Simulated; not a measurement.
# NbP2S2, HSE06: a self-consistent calculation at fixed positions

Program: an electronic-structure code (development build), plane waves with its own PAW datasets. The cell is a crystal's, with a point defect. It was generated, and needn't be a real material.

## Input

Lengths are in Å, energies in eV and positions fractional. Keys for the starting density, mixing and convergence are left out.

```yaml
crystal:
  lattice:
    - [0.015382, -0.027596, 4.608326]
    - [3.348799, 0.000852, 0.011192]
    - [1.668181, 5.822208, -2.333259]
  atoms:
    - { symbol: Nb, position: [0.61749, 0.869852, 0.243149], spin: 1.0 }
    - { symbol: P, position: [0.235911, 0.500386, 0.004497] }
    - { symbol: P, position: [0.764798, 0.478515, 0.001921] }
    - { symbol: S, position: [0.203325, 0.798723, 0.421608] }
    - { symbol: S, position: [0.784552, 0.200073, 0.573205] }
kpoints:
  mp_grid: { grid: [3, 3, 2], shift: [0, 0, 0] }
magnetization:
  spin_polarized: true
scf:
  occupations: { method: fermi_dirac }
hamiltonian:
  pseudopotentials: { kind: paw }
  xc: hse06
basis:
  ecutwfc: 420
```

## Result

The hybrid ran on the mesh above. Its free energy and density were then corrected to a 4×6×3 mesh, by adding the change that a PBE run showed between the two meshes.

- Free energy: -7871.6474 eV per cell, -1574.3295 eV per atom (its zero depends on the PAW datasets)
- Valence electrons: 35
- k-points at the start of the run: 10
- Spin: collinear, with every site's spin moment under 0.01 μB

Electrons near each atom are the smooth valence density's integral over a sphere (radii in Å: Nb 1.40, P 1.39, S 1.32). The spheres may overlap, only waves up to 11 Å⁻¹ are summed, and the values aren't ionic charges.

| Atom | Electrons |
|---|---|
| Nb 1 | 11.59 |
| P 2 | 4.74 |
| P 3 | 4.68 |
| S 4 | 5.18 |
| S 5 | 5.21 |

Long-wave Fourier components of the smooth valence density, as its integral over the cell times exp(-iG·r), in electrons:

| h k l | d, Å | Re | Im |
|---|---|---|---|
| 0 0 1 | 5.808 | -0.53 | -10.9 |
| 1 0 -1 | 4.301 | -4.20 | -6.43 |
| 1 0 0 | 4.266 | -4.29 | 6.16 |
| 0 1 1 | 3.218 | 2.61 | -4.82 |
| 0 1 0 | 3.217 | 2.87 | 4.98 |
| 1 0 -2 | 2.982 | 1.63 | -4.89 |
| 1 0 1 | 2.947 | 1.18 | 4.84 |
| 0 0 2 | 2.904 | -0.51 | -0.86 |
| 1 1 0 | 2.718 | -1.72 | -0.27 |
| 1 -1 -1 | 2.700 | -2.11 | 0.27 |
| 0 1 2 | 2.534 | -7.62 | -4.32 |
| 0 1 -1 | 2.532 | -8.42 | 3.64 |
| 1 1 -1 | 2.468 | -2.77 | -5.22 |
| 1 -1 -2 | 2.456 | -3.78 | -5.10 |

This state isn't known to be the ground state.
